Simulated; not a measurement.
# B2Os3Lu, PBE: a self-consistent calculation at fixed positions

Program: an electronic-structure code (development build), plane waves with its own PAW datasets. The cell is disordered. It was generated, and needn't be a real material.

## Input

Lengths are in Å, energies in eV and positions fractional. Keys for the starting density, mixing and convergence are left out.

```yaml
crystal:
  lattice:
    - [3.363455, 0.367503, 0.878305]
    - [0.065652, 5.021578, 0.474989]
    - [-0.594748, -0.451157, 5.064624]
  atoms:
    - { symbol: B, position: [0.748308, 0.771769, 0.324871] }
    - { symbol: B, position: [0.984859, 0.419145, 0.308835] }
    - { symbol: Os, position: [0.258522, 0.336641, 0.77517] }
    - { symbol: Os, position: [0.642578, 0.628333, 0.973646] }
    - { symbol: Os, position: [0.744666, 0.12745, 0.077795] }
    - { symbol: Lu, position: [0.159702, 0.858794, 0.620292] }
kpoints:
  mp_grid: { grid: [5, 4, 4], shift: [0.0, 0.5, 0.5] }
magnetization:
  spin_polarized: false
scf:
  occupations: { method: fermi_dirac }
  lower_state_search: "off"
hamiltonian:
  pseudopotentials: { kind: paw }
  xc: pbe
basis:
  ecutwfc: 420
```

## Result

- Free energy: -49192.9484 eV per cell, -8198.8247 eV per atom (its zero depends on the PAW datasets)
- Energy extrapolated to zero smearing: -49192.8666 eV per cell
- Valence electrons: 79
- k-points at the start of the run: 40
- Spin: not polarised

Electrons near each atom are the smooth valence density's integral over a sphere (radii in Å: B 1.15, Os 1.40, Lu 1.40). The spheres may overlap, only waves up to 11 Å⁻¹ are summed, and the values aren't ionic charges.

| Atom | Electrons |
|---|---|
| B 1 | 3.19 |
| B 2 | 2.61 |
| Os 3 | 15.15 |
| Os 4 | 15.32 |
| Os 5 | 15.07 |
| Lu 6 | 23.39 |

Long-wave Fourier components of the smooth valence density, as its integral over the cell times exp(-iG·r), in electrons:

| h k l | d, Å | Re | Im |
|---|---|---|---|
| 0 0 1 | 5.077 | 8.72 | 19.5 |
| 0 1 0 | 4.994 | 5.29 | 6.86 |
| 0 1 -1 | 3.586 | -4.64 | -11.1 |
| 0 1 1 | 3.535 | -15.0 | -12.5 |
| 1 0 0 | 3.432 | 4.32 | -5.68 |
| 1 1 0 | 3.036 | 12.3 | 0.09 |
| 1 0 1 | 3.029 | 10.4 | 27.5 |
| 1 1 1 | 2.735 | -7.60 | 2.81 |
| 1 0 -1 | 2.688 | -33.0 | 17.4 |
| 1 -1 0 | 2.658 | 4.22 | -6.21 |
| 0 0 2 | 2.538 | 3.70 | -15.1 |
| 0 2 0 | 2.497 | -7.42 | 7.79 |
| 1 1 -1 | 2.493 | -8.06 | -3.88 |
| 1 -1 1 | 2.466 | 16.0 | 20.8 |

This state isn't known to be the ground state.
